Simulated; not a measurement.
# GeAlAsN2BCH9, PBE: a self-consistent calculation at fixed positions

Program: an electronic-structure code (development build), plane waves with its own PAW datasets. The system is an isolated atom, molecule or cluster in a periodic box.

## Input

Lengths are in Å, energies in eV and positions fractional. Keys for the starting density, mixing and convergence are left out.

```yaml
crystal:
  lattice:
    - [16.032902, 0.0, 0.0]
    - [0.0, 14.148178, 0.0]
    - [0.0, 0.0, 13.757095]
  atoms:
    - { symbol: Ge, position: [0.494144042, 0.512096098, 0.580893728] }
    - { symbol: Al, position: [0.59513204, 0.419862609, 0.499118395] }
    - { symbol: As, position: [0.719815597, 0.491562348, 0.430169428] }
    - { symbol: "N", position: [0.686760486, 0.614026362, 0.445340393] }
    - { symbol: B, position: [0.620208384, 0.65508979, 0.403312451] }
    - { symbol: "N", position: [0.390820864, 0.44672267, 0.611801895] }
    - { symbol: C, position: [0.340635209, 0.461482241, 0.522424415] }
    - { symbol: H, position: [0.472486166, 0.605505231, 0.516067796] }
    - { symbol: H, position: [0.53377833, 0.549043716, 0.673465274] }
    - { symbol: H, position: [0.572983025, 0.31750868, 0.474174579] }
    - { symbol: H, position: [0.69554811, 0.481196387, 0.326534726] }
    - { symbol: H, position: [0.55936677, 0.68249132, 0.360980771] }
    - { symbol: H, position: [0.412697219, 0.375971264, 0.607936928] }
    - { symbol: H, position: [0.320857214, 0.534284865, 0.523649156] }
    - { symbol: H, position: [0.280184403, 0.423887958, 0.545885063] }
    - { symbol: H, position: [0.360465207, 0.437186531, 0.460135946] }
kpoints:
  mp_grid: { grid: [1, 1, 1], shift: [0.0, 0.0, 0.0] }
magnetization:
  spin_polarized: false
scf:
  occupations: { method: fermi_dirac, width: 0.0128 }
  lower_state_search: "off"
hamiltonian:
  pseudopotentials: { kind: paw }
  xc: pbe
basis:
  ecutwfc: 420
```

## Result

- Free energy: -11002.8844 eV per cell, -687.6803 eV per atom (its zero depends on the PAW datasets)
- Energy extrapolated to zero smearing: -11002.8844 eV per cell
- Valence electrons: 58
- k-points at the start of the run: 1
- Spin: not polarised

Electrons near each atom are the smooth valence density's integral over a sphere (radii in Å: Ge 1.40, Al 1.40, As 1.40, N 1.02, B 1.15, C 1.06, H 0.66). The spheres may overlap, only waves up to 11 Å⁻¹ are summed, and the values aren't ionic charges.

| Atom | Electrons |
|---|---|
| Ge 1 | 13.51 |
| Al 2 | 2.28 |
| As 3 | 14.57 |
| N 4 | 5.11 |
| B 5 | 3.48 |
| N 6 | 5.19 |
| C 7 | 4.76 |
| H 8 | 0.64 |
| H 9 | 0.70 |
| H 10 | 0.71 |
| H 11 | 0.72 |
| H 12 | 0.75 |
| H 13 | 0.90 |
| H 14 | 0.90 |
| H 15 | 0.81 |
| H 16 | 1.04 |

Long-wave Fourier components of the smooth valence density, as its integral over the cell times exp(-iG·r), in electrons:

| h k l | d, Å | Re | Im |
|---|---|---|---|
| 1 0 0 | 16.033 | -34.8 | 14.3 |
| 0 1 0 | 14.148 | -51.4 | 1.55 |
| 0 0 1 | 13.757 | -49.6 | 0.92 |
| 1 1 0 | 10.608 | 24.9 | -13.0 |
| 1 -1 0 | 10.608 | 36.0 | -10.8 |
| 1 0 1 | 10.441 | 42.3 | -19.0 |
| 1 0 -1 | 10.441 | 16.5 | -5.60 |
| 0 1 1 | 9.863 | 47.2 | -3.17 |
| 0 1 -1 | 9.863 | 41.0 | 1.05 |
| 1 1 1 | 8.401 | -34.4 | 18.7 |
| 1 1 -1 | 8.401 | -7.76 | 2.94 |
| 1 -1 1 | 8.401 | -39.8 | 16.4 |
| 1 -1 -1 | 8.401 | -21.0 | 2.77 |
| 2 0 0 | 8.017 | -1.91 | -3.50 |

This state isn't known to be the ground state.
